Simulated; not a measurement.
# LaS2Rb, a composed functional: a self-consistent calculation at fixed positions

Program: an electronic-structure code (development build), plane waves with its own PAW datasets. The cell is a known structure type with other elements put in, at an estimated volume. It was generated, and needn't be a real material.

## Input

Lengths are in Å, energies in eV and positions fractional. Keys for the starting density, mixing and convergence are left out.

```yaml
crystal:
  lattice:
    - [2.037152, 3.528443, 0.0]
    - [-2.037152, 3.528443, 0.0]
    - [0.0, -2.352295, 7.771568]
  atoms:
    - { symbol: La, position: [0.5, 0.5, 0.5] }
    - { symbol: S, position: [0.2303, 0.2303, 0.6909] }
    - { symbol: S, position: [0.7697, 0.7697, 0.3091] }
    - { symbol: Rb, position: [0.0, 0.0, 0.0] }
kpoints:
  mp_grid: { grid: [5, 5, 3], shift: [0.5, 0.5, 0.5] }
magnetization:
  spin_polarized: false
scf:
  occupations: { method: fermi_dirac }
  lower_state_search: "off"
hamiltonian:
  pseudopotentials: { kind: paw }
  xc: { exchange: { pbe: 0.1, rpbe: 0.9 }, correlation: vwn5 }
basis:
  ecutwfc: 420
```

## Result

- Free energy: -11491.9000 eV per cell, -2872.9750 eV per atom (its zero depends on the PAW datasets)
- Energy extrapolated to zero smearing: -11491.9000 eV per cell
- Valence electrons: 32
- k-points at the start of the run: 24
- Spin: not polarised

Electrons near each atom are the smooth valence density's integral over a sphere (radii in Å: La 1.40, S 1.32, Rb 1.40). The spheres may overlap, only waves up to 11 Å⁻¹ are summed, and the values aren't ionic charges.

| Atom | Electrons |
|---|---|
| La 1 | 8.32 |
| S 2 | 5.52 |
| S 3 | 5.52 |
| Rb 4 | 7.49 |

Long-wave Fourier components of the smooth valence density, as its integral over the cell times exp(-iG·r), in electrons:

| h k l | d, Å | Re | Im |
|---|---|---|---|
| 0 0 1 | 7.772 | -5.42 | 0.00 |
| 0 0 2 | 3.886 | 5.43 | 0.00 |
| 1 1 -1 | 3.489 | 0.80 | 0.00 |
| 0 1 0 | 3.489 | 0.80 | 0.00 |
| 1 0 0 | 3.489 | 0.80 | 0.00 |
| 1 1 0 | 3.377 | 3.25 | 0.00 |
| 0 1 -1 | 3.377 | 3.25 | 0.00 |
| 1 0 -1 | 3.377 | 3.25 | 0.00 |
| 0 1 1 | 3.018 | 13.3 | 0.00 |
| 1 0 1 | 3.018 | 13.3 | 0.00 |
| 1 1 -2 | 3.018 | 13.3 | 0.00 |
| 1 1 1 | 2.814 | 3.04 | 0.00 |
| 0 1 -2 | 2.814 | 3.04 | 0.00 |
| 1 0 -2 | 2.814 | 3.04 | 0.00 |

This state isn't known to be the ground state.
